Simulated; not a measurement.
# YbW, BLYP: a self-consistent calculation at fixed positions

Program: an electronic-structure code (development build), plane waves with its own PAW datasets. The cell is a known structure type with other elements put in, at an estimated volume. It was generated, and needn't be a real material.

## Input

Lengths are in Å, energies in eV and positions fractional. Keys for the starting density, mixing and convergence are left out.

```yaml
crystal:
  lattice:
    - [0.0, 2.715484, 2.715484]
    - [2.715484, 0.0, 2.715484]
    - [2.715484, 2.715484, 0.0]
  atoms:
    - { symbol: Yb, position: [0.0, 0.0, 0.0] }
    - { symbol: W, position: [0.5, 0.5, 0.5] }
kpoints:
  mp_grid: { grid: [6, 6, 6], shift: [0.0, 0.0, 0.0] }
magnetization:
  spin_polarized: false
scf:
  occupations: { method: fermi_dirac }
  lower_state_search: "off"
hamiltonian:
  pseudopotentials: { kind: paw }
  xc: blyp
basis:
  ecutwfc: 420
```

## Result

- Free energy: -24223.5275 eV per cell, -12111.7637 eV per atom (its zero depends on the PAW datasets)
- Energy extrapolated to zero smearing: -24223.4649 eV per cell
- Valence electrons: 38
- k-points at the start of the run: 16
- Spin: not polarised

Electrons near each atom are the smooth valence density's integral over a sphere (radii in Å: Yb 1.40, W 1.40). The spheres may overlap, only waves up to 11 Å⁻¹ are summed, and the values aren't ionic charges.

| Atom | Electrons |
|---|---|
| Yb 1 | 22.65 |
| W 2 | 12.58 |

Long-wave Fourier components of the smooth valence density, as its integral over the cell times exp(-iG·r), in electrons:

| h k l | d, Å | Re | Im |
|---|---|---|---|
| 0 0 1 | 3.136 | 9.14 | 0.00 |
| 0 1 0 | 3.136 | 9.14 | 0.00 |
| 1 0 0 | 3.136 | 9.14 | 0.00 |
| 1 1 1 | 3.136 | 9.14 | 0.00 |
| 0 1 1 | 2.716 | 21.9 | 0.00 |
| 1 0 1 | 2.716 | 21.9 | 0.00 |
| 1 1 0 | 2.716 | 21.9 | 0.00 |
| 1 -1 0 | 1.920 | 14.9 | 0.00 |
| 0 1 -1 | 1.920 | 14.9 | 0.00 |
| 1 0 -1 | 1.920 | 14.9 | 0.00 |
| 1 2 1 | 1.920 | 14.9 | 0.00 |
| 2 1 1 | 1.920 | 14.9 | 0.00 |
| 1 1 2 | 1.920 | 14.9 | 0.00 |
| 0 2 1 | 1.637 | 6.68 | 0.00 |

This state isn't known to be the ground state.
